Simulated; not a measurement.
# Sr2Zn2S2O2, r2SCAN: a self-consistent calculation at fixed positions

Program: an electronic-structure code (development build), plane waves with its own PAW datasets. The cell is a known structure type with other elements put in, at an estimated volume. It was generated, and needn't be a real material.

## Input

Lengths are in Å, energies in eV and positions fractional. Keys for the starting density, mixing and convergence are left out.

```yaml
crystal:
  lattice:
    - [3.892424, 0.0, 0.0]
    - [1.946212, -6.314345, 0.0]
    - [0.0, 0.0, -6.010223]
  atoms:
    - { symbol: Sr, position: [0.39205, 0.2159, 0.75] }
    - { symbol: Sr, position: [0.60795, 0.7841, 0.25] }
    - { symbol: Zn, position: [0.09778, 0.80444, 0.75] }
    - { symbol: Zn, position: [0.90222, 0.19556, 0.25] }
    - { symbol: S, position: [0.69394, 0.61212, 0.75] }
    - { symbol: S, position: [0.30606, 0.38788, 0.25] }
    - { symbol: O, position: [0.0, 0.0, 0.0] }
    - { symbol: O, position: [0.0, 0.0, 0.5] }
kpoints:
  mp_grid: { grid: [5, 3, 3], shift: [0.5, 0.0, 0.0] }
magnetization:
  spin_polarized: false
scf:
  occupations: { method: fermi_dirac, width: 0.0466 }
  lower_state_search: "off"
hamiltonian:
  pseudopotentials: { kind: paw }
  xc: r2scan
basis:
  ecutwfc: 500
```

## Result

- Free energy: -16721.2906 eV per cell, -2090.1613 eV per atom (its zero depends on the PAW datasets)
- Energy extrapolated to zero smearing: -16721.2906 eV per cell
- Valence electrons: 68
- k-points at the start of the run: 16
- Spin: not polarised

Electrons near each atom are the smooth valence density's integral over a sphere (radii in Å: Sr 1.40, Zn 1.40, S 1.32, O 0.95). The spheres may overlap, only waves up to 11 Å⁻¹ are summed, and the values aren't ionic charges.

| Atom | Electrons |
|---|---|
| Sr 1 | 7.97 |
| Sr 2 | 7.97 |
| Zn 3 | 11.85 |
| Zn 4 | 11.85 |
| S 5 | 5.45 |
| S 6 | 5.45 |
| O 7 | 5.69 |
| O 8 | 5.69 |

Long-wave Fourier components of the smooth valence density, as the integral over the cell of the density times exp(-iG·r), in electrons:

| h k l | d, Å | Re | Im |
|---|---|---|---|
| 0 1 0 | 6.314 | 14.3 | 0.00 |
| 0 1 1 | 4.353 | -11.3 | 0.00 |
| 0 1 -1 | 4.353 | 11.3 | 0.00 |
| 1 0 0 | 3.720 | 14.0 | 0.00 |
| 1 1 0 | 3.720 | 14.0 | 0.00 |
| 1 0 1 | 3.163 | 10.6 | 0.00 |
| 1 0 -1 | 3.163 | -10.6 | 0.00 |
| 1 1 1 | 3.163 | -10.6 | 0.00 |
| 1 1 -1 | 3.163 | 10.6 | 0.00 |
| 0 2 0 | 3.157 | -11.9 | 0.00 |
| 0 0 2 | 3.005 | -22.1 | 0.00 |
| 1 2 0 | 2.858 | 12.6 | 0.00 |
| 1 -1 0 | 2.858 | 12.6 | 0.00 |
| 0 2 1 | 2.795 | -1.97 | 0.00 |

This state isn't known to be the ground state.
